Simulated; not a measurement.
# Sr4Cr2N6, PBE: a self-consistent calculation at fixed positions

Program: an electronic-structure code (development build), plane waves with its own PAW datasets. The cell is strained, with displaced atoms. It was generated, and needn't be a real material.

## Input

Lengths are in Å, energies in eV and positions fractional. Keys for the starting density, mixing and convergence are left out.

```yaml
crystal:
  lattice:
    - [5.886344, -0.015797, 0.028844]
    - [2.629751, 5.521972, 0.040416]
    - [2.593338, 1.054555, 6.2875]
  atoms:
    - { symbol: Sr, position: [0.371867, 0.069449, 0.789291] }
    - { symbol: Sr, position: [0.684796, 0.96973, 0.20721] }
    - { symbol: Sr, position: [0.055784, 0.690477, 0.672286] }
    - { symbol: Sr, position: [0.911215, 0.306619, 0.346917] }
    - { symbol: Cr, position: [0.381072, 0.536838, 0.193854] }
    - { symbol: Cr, position: [0.618311, 0.444046, 0.8077] }
    - { symbol: "N", position: [0.129247, 0.884308, 0.2332] }
    - { symbol: "N", position: [0.880449, 0.163461, 0.7904] }
    - { symbol: "N", position: [0.316696, 0.437683, 0.996318] }
    - { symbol: "N", position: [0.727831, 0.572498, 0.021179] }
    - { symbol: "N", position: [0.416066, 0.32336, 0.427344] }
    - { symbol: "N", position: [0.605579, 0.701114, 0.612809] }
kpoints:
  mp_grid: { grid: [4, 4, 3], shift: [0.5, 0.5, 0.0] }
magnetization:
  spin_polarized: false
scf:
  occupations: { method: fermi_dirac }
  lower_state_search: "off"
hamiltonian:
  pseudopotentials: { kind: paw }
  xc: pbe
basis:
  ecutwfc: 420
```

## Result

- Free energy: -23244.6374 eV per cell, -1937.0531 eV per atom (its zero depends on the PAW datasets)
- Energy extrapolated to zero smearing: -23244.6003 eV per cell
- Valence electrons: 98
- k-points at the start of the run: 24
- Spin: not polarised

Electrons near each atom are the smooth valence density's integral over a sphere (radii in Å: Sr 1.40, Cr 1.40, N 1.02). The spheres may overlap, only waves up to 11 Å⁻¹ are summed, and the values aren't ionic charges.

| Atom | Electrons |
|---|---|
| Sr 1 | 8.11 |
| Sr 2 | 8.10 |
| Sr 3 | 8.06 |
| Sr 4 | 8.10 |
| Cr 5 | 14.50 |
| Cr 6 | 15.16 |
| N 7 | 4.65 |
| N 8 | 4.80 |
| N 9 | 4.95 |
| N 10 | 4.65 |
| N 11 | 4.86 |
| N 12 | 4.87 |

Long-wave Fourier components of the smooth valence density, as its integral over the cell times exp(-iG·r), in electrons:

| h k l | d, Å | Re | Im |
|---|---|---|---|
| 0 0 1 | 6.269 | 7.76 | 0.81 |
| 0 1 0 | 5.447 | -20.2 | -3.52 |
| 1 0 0 | 5.092 | -15.8 | 3.38 |
| 1 1 1 | 4.767 | 16.2 | -3.22 |
| 1 0 1 | 4.672 | -16.2 | -1.35 |
| 1 1 0 | 4.622 | 17.2 | 3.42 |
| 0 1 1 | 4.513 | -4.30 | -1.25 |
| 0 1 -1 | 3.801 | -7.98 | 0.65 |
| 1 0 -1 | 3.488 | -0.04 | 1.49 |
| 1 1 2 | 3.296 | -4.62 | 2.45 |
| 1 -1 0 | 3.199 | 9.98 | -1.73 |
| 1 1 -1 | 3.155 | -4.13 | 3.77 |
| 0 0 2 | 3.135 | -24.1 | 0.02 |
| 1 0 2 | 3.102 | -3.08 | -0.33 |

This state isn't known to be the ground state.
